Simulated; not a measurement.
# Sb2NdNiRh, LDA +U with spin-orbit coupling: a self-consistent calculation at fixed positions

Program: an electronic-structure code (development build), plane waves with its own PAW datasets. The cell is a crystal's, with a point defect. It was generated, and needn't be a real material.

## Input

Lengths are in Å, energies in eV and positions fractional. Keys for the starting density, mixing and convergence are left out.

```yaml
crystal:
  lattice:
    - [-0.051494, 4.246321, -0.106835]
    - [4.498289, -0.051494, 0.176356]
    - [2.020044, 2.220603, -5.195349]
  atoms:
    - { symbol: Sb, position: [0.367498, 0.355282, 0.264589] }
    - { symbol: Sb, position: [0.612924, 0.620415, 0.777278] }
    - { symbol: Nd, position: [0.976474, 0.017542, 0.007757] }
    - { symbol: Ni, position: [0.731682, 0.241509, 0.50426] }
    - { symbol: Rh, position: [0.237406, 0.751658, 0.503756] }
kpoints:
  mp_grid: { grid: [5, 4, 4], shift: [0.5, 0.5, 0.0] }
magnetization:
  noncollinear: true
  spin_orbit: true
scf:
  occupations: { method: methfessel_paxton, width: 0.0417 }
hamiltonian:
  pseudopotentials: { kind: paw_fr }
  xc: lda
  hubbard:
    projectors: all-electron-ortho-atomic
    sites: [{ species: Nd, l: f, u_eff: 1.09 }]
basis:
  ecutwfc: 420
```

## Result

- Free energy: -31881.7275 eV per cell, -6376.3455 eV per atom (its zero depends on the PAW datasets)
- Energy extrapolated to zero smearing: -31881.7272 eV per cell
- Valence electrons: 79
- k-points at the start of the run: 40
- Spin: spinor wavefunctions, with every site's spin moment under 0.01 μB

Electrons near each atom are the smooth valence density's integral over a sphere (radii in Å: Sb 1.40, Nd 1.40, Ni 1.38, Rh 1.40). The spheres may overlap, only waves up to 11 Å⁻¹ are summed, and the values aren't ionic charges.

| Atom | Electrons |
|---|---|
| Sb 1 | 13.56 |
| Sb 2 | 13.50 |
| Nd 3 | 11.53 |
| Ni 4 | 17.73 |
| Rh 5 | 16.50 |

Eigenvalues of the Hubbard occupation matrices (spin and orbital together):

- Nd 3 4f: 0.01 0.01 0.01 0.01 0.01 0.01 0.02 0.02 0.04 0.04 0.63 0.63 0.96 0.96

Long-wave Fourier components of the smooth valence density, as its integral over the cell times exp(-iG·r), in electrons:

| h k l | d, Å | Re | Im |
|---|---|---|---|
| 0 0 1 | 5.214 | -19.3 | 0.13 |
| 0 1 0 | 4.242 | -4.89 | -4.28 |
| 0 1 1 | 4.011 | -8.78 | 1.74 |
| 1 0 1 | 3.996 | -6.31 | -0.24 |
| 1 0 0 | 3.866 | -7.50 | 2.59 |
| 1 -1 0 | 3.115 | -0.07 | -0.37 |
| 1 1 1 | 3.051 | 0.06 | -2.42 |
| 0 1 -1 | 2.857 | 17.1 | 5.11 |
| 1 -1 1 | 2.785 | 28.6 | 2.44 |
| 1 0 2 | 2.753 | 15.9 | 1.23 |
| 1 1 0 | 2.655 | 27.2 | 2.95 |
| 0 1 2 | 2.651 | 15.5 | -6.17 |
| 1 0 -1 | 2.628 | 16.4 | -0.09 |
| 1 1 2 | 2.612 | 29.1 | 1.13 |

A later search on this cell and these settings reached a lower state, so the state above isn't the ground state. An open f shell has many self-consistent states, and a run often ends in a higher one.
